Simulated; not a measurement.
# ReCs2O6Zr, r2SCAN: a self-consistent calculation at fixed positions

Program: an electronic-structure code (development build), plane waves with its own PAW datasets. The cell is a known structure type with other elements put in, at an estimated volume. It was generated, and needn't be a real material.

## Input

Lengths are in Å, energies in eV and positions fractional. Keys for the starting density, mixing and convergence are left out.

```yaml
crystal:
  lattice:
    - [0.0, 6.12317, 0.0]
    - [6.12317, 0.0, 0.0]
    - [3.061585, 3.061585, -4.348769]
  atoms:
    - { symbol: Re, position: [0.0, 0.0, 0.0] }
    - { symbol: Cs, position: [0.75, 0.25, 0.5] }
    - { symbol: Cs, position: [0.25, 0.75, 0.5] }
    - { symbol: O, position: [0.257, 0.212, 0.0] }
    - { symbol: O, position: [0.212, 0.743, 0.0] }
    - { symbol: O, position: [0.743, 0.788, 0.0] }
    - { symbol: O, position: [0.788, 0.257, 0.0] }
    - { symbol: O, position: [0.231, 0.231, 0.538] }
    - { symbol: O, position: [0.769, 0.769, 0.462] }
    - { symbol: Zr, position: [0.5, 0.5, 0.0] }
kpoints:
  mp_grid: { grid: [4, 4, 4], shift: [0.0, 0.0, 0.5] }
magnetization:
  spin_polarized: false
scf:
  occupations: { method: cold, width: 0.0192 }
  lower_state_search: "off"
hamiltonian:
  pseudopotentials: { kind: paw }
  xc: r2scan
total_charge: -2
basis:
  ecutwfc: 500
```

## Result

- Free energy: -29844.8287 eV per cell, -2984.4829 eV per atom (its zero depends on the PAW datasets)
- Energy extrapolated to zero smearing: -29844.8285 eV per cell
- Valence electrons: 83
- k-points at the start of the run: 12
- Spin: not polarised

Electrons near each atom are the smooth valence density's integral over a sphere (radii in Å: Re 1.40, Cs 1.40, O 0.95, Zr 1.40). The spheres may overlap, only waves up to 11 Å⁻¹ are summed, and the values aren't ionic charges.

| Atom | Electrons |
|---|---|
| Re 1 | 14.02 |
| Cs 2 | 6.83 |
| Cs 3 | 6.83 |
| O 4 | 5.70 |
| O 5 | 5.70 |
| O 6 | 5.70 |
| O 7 | 5.70 |
| O 8 | 5.71 |
| O 9 | 5.71 |
| Zr 10 | 9.86 |

Long-wave Fourier components of the smooth valence density, as its integral over the cell times exp(-iG·r), in electrons:

| h k l | d, Å | Re | Im |
|---|---|---|---|
| 0 1 0 | 5.007 | 6.29 | 0.00 |
| 0 1 1 | 5.007 | 6.29 | 0.00 |
| 1 0 0 | 5.007 | 6.29 | 0.00 |
| 1 0 1 | 5.007 | 6.29 | 0.00 |
| 0 0 1 | 4.349 | 19.6 | 0.00 |
| 1 1 1 | 4.330 | 18.9 | 0.00 |
| 1 -1 0 | 4.330 | 18.9 | 0.00 |
| 1 1 0 | 3.068 | 11.3 | 0.00 |
| 1 1 2 | 3.068 | 11.3 | 0.00 |
| 1 -1 1 | 3.068 | 11.3 | 0.00 |
| 1 -1 -1 | 3.068 | 11.3 | 0.00 |
| 0 2 1 | 3.062 | 12.2 | 0.00 |
| 2 0 1 | 3.062 | 12.2 | 0.00 |
| 0 1 2 | 2.620 | 0.69 | 0.00 |

This state isn't known to be the ground state.
